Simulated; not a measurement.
# Fe2O2, r2SCAN: a self-consistent calculation at fixed positions

Program: an electronic-structure code (development build), plane waves with its own PAW datasets. The cell is a known structure type with other elements put in, at an estimated volume. It was generated, and needn't be a real material.

## Input

Lengths are in Å, energies in eV and positions fractional. Keys for the starting density, mixing and convergence are left out.

```yaml
crystal:
  lattice:
    - [4.44486993, 2.22243497, 2.22243497]
    - [2.22243497, 4.44486993, 2.22243497]
    - [2.22243497, 2.22243497, 4.44486993]
  atoms:
    - { symbol: Fe, position: [0.0, 0.0, 0.0], spin: 4.0 }
    - { symbol: Fe, position: [0.5, 0.5, 0.5], spin: 4.0 }
    - { symbol: O, position: [0.25, 0.25, 0.25] }
    - { symbol: O, position: [0.75, 0.75, 0.75] }
kpoints:
  mp_grid: { grid: [7, 7, 7], shift: [0.5, 0.5, 0.5] }
magnetization:
  spin_polarized: true
scf:
  occupations: { method: fermi_dirac }
hamiltonian:
  pseudopotentials: { kind: paw }
  xc: r2scan
basis:
  ecutwfc: 500
```

## Result

- Free energy: -10108.3628 eV per cell, -2527.0907 eV per atom (its zero depends on the PAW datasets)
- Energy extrapolated to zero smearing: -10108.3294 eV per cell
- Valence electrons: 44
- k-points at the start of the run: 172 (the crystal's symmetry wasn't imposed)
- Spin: collinear
- Total spin moment of the cell: about 8.0 μB

Electrons near each atom are the smooth valence density's integral over a sphere (radii in Å: Fe 1.40, O 0.95). The spheres may overlap, only waves up to 11 Å⁻¹ are summed, and the values aren't ionic charges. The spin moments are the program's own, from other spheres that don't overlap.

| Atom | Electrons | Spin moment, μB |
|---|---|---|
| Fe 1 | 15.20 | 3.56 |
| Fe 2 | 15.20 | 3.56 |
| O 3 | 5.68 | 0.27 |
| O 4 | 5.68 | 0.27 |

Long-wave Fourier components of the smooth valence density, as its integral over the cell times exp(-iG·r), in electrons:

| h k l | d, Å | Re | Im |
|---|---|---|---|
| 2 2 2 | 2.566 | 12.6 | 0.00 |
| 0 1 1 | 2.566 | 12.6 | 0.00 |
| 1 0 1 | 2.566 | 12.5 | 0.00 |
| 1 1 0 | 2.566 | 12.6 | 0.00 |
| 1 2 1 | 2.222 | 25.5 | 0.00 |
| 1 1 2 | 2.222 | 25.5 | 0.00 |
| 2 1 1 | 2.222 | 25.5 | 0.00 |
| 2 3 3 | 1.571 | 17.0 | 0.00 |
| 3 3 2 | 1.571 | 17.0 | 0.00 |
| 3 2 3 | 1.571 | 16.7 | 0.00 |
| 1 -1 0 | 1.571 | 16.7 | 0.00 |
| 0 1 -1 | 1.571 | 16.7 | 0.00 |
| 1 0 -1 | 1.571 | 17.0 | 0.00 |
| 3 3 4 | 1.340 | 7.39 | 0.00 |

This state isn't known to be the ground state.
